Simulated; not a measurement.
# Sb2Pt2Zn2, r2SCAN: a self-consistent calculation at fixed positions

Program: an electronic-structure code (development build), plane waves with its own PAW datasets. The cell is a known structure type with other elements put in, at an estimated volume, with no exact symmetry. It was generated, and needn't be a real material.

## Input

Lengths are in Å, energies in eV and positions fractional. Keys for the starting density, mixing and convergence are left out.

```yaml
crystal:
  lattice:
    - [4.68284121, 0.00504312, -0.03502186]
    - [-2.3370532, 4.11519563, 0.04569921]
    - [-0.04512118, 0.04193399, 6.09544535]
  atoms:
    - { symbol: Sb, position: [0.319784, 0.65944, 0.74723] }
    - { symbol: Sb, position: [0.661703, 0.329921, 0.248005] }
    - { symbol: Pt, position: [0.342981, 0.685848, 0.260643] }
    - { symbol: Pt, position: [0.675195, 0.348049, 0.755311] }
    - { symbol: Zn, position: [0.977811, 0.989592, 0.99282] }
    - { symbol: Zn, position: [0.998888, 0.991406, 0.495547] }
kpoints:
  mp_grid: { grid: [5, 5, 3], shift: [0.0, 0.5, 0.0] }
magnetization:
  spin_polarized: false
scf:
  occupations: { method: gaussian, width: 0.1783 }
  lower_state_search: "off"
hamiltonian:
  pseudopotentials: { kind: paw }
  xc: r2scan
basis:
  ecutwfc: 500
```

## Result

- Free energy: -44722.9021 eV per cell, -7453.8170 eV per atom (its zero depends on the PAW datasets)
- Energy extrapolated to zero smearing: -44722.8712 eV per cell
- Valence electrons: 90
- k-points at the start of the run: 38
- Spin: not polarised

Electrons near each atom are the smooth valence density's integral over a sphere (radii in Å: Sb 1.40, Pt 1.40, Zn 1.40). The spheres may overlap, only waves up to 11 Å⁻¹ are summed, and the values aren't ionic charges.

| Atom | Electrons |
|---|---|
| Sb 1 | 13.12 |
| Sb 2 | 13.11 |
| Pt 3 | 17.01 |
| Pt 4 | 17.01 |
| Zn 5 | 10.97 |
| Zn 6 | 10.97 |

Long-wave Fourier components of the smooth valence density, as its integral over the cell times exp(-iG·r), in electrons:

| h k l | d, Å | Re | Im |
|---|---|---|---|
| 0 0 1 | 6.095 | -0.60 | 0.21 |
| 0 1 0 | 4.117 | -5.10 | 2.22 |
| 1 0 0 | 4.074 | -4.81 | 1.60 |
| 1 -1 0 | 4.066 | -5.72 | -0.70 |
| 0 1 1 | 3.434 | 4.42 | -3.94 |
| 1 -1 -1 | 3.414 | -3.81 | -0.96 |
| 1 0 -1 | 3.397 | 4.04 | 0.14 |
| 0 1 -1 | 3.390 | -4.16 | 1.44 |
| 1 0 1 | 3.378 | -3.65 | 4.81 |
| 1 -1 1 | 3.352 | 4.27 | 0.56 |
| 0 0 2 | 3.047 | -23.0 | 2.95 |
| 0 1 2 | 2.466 | 30.2 | 0.81 |
| 1 -1 -2 | 2.462 | 31.7 | 0.47 |
| 1 0 -2 | 2.447 | 30.1 | 0.55 |

This state isn't known to be the ground state.
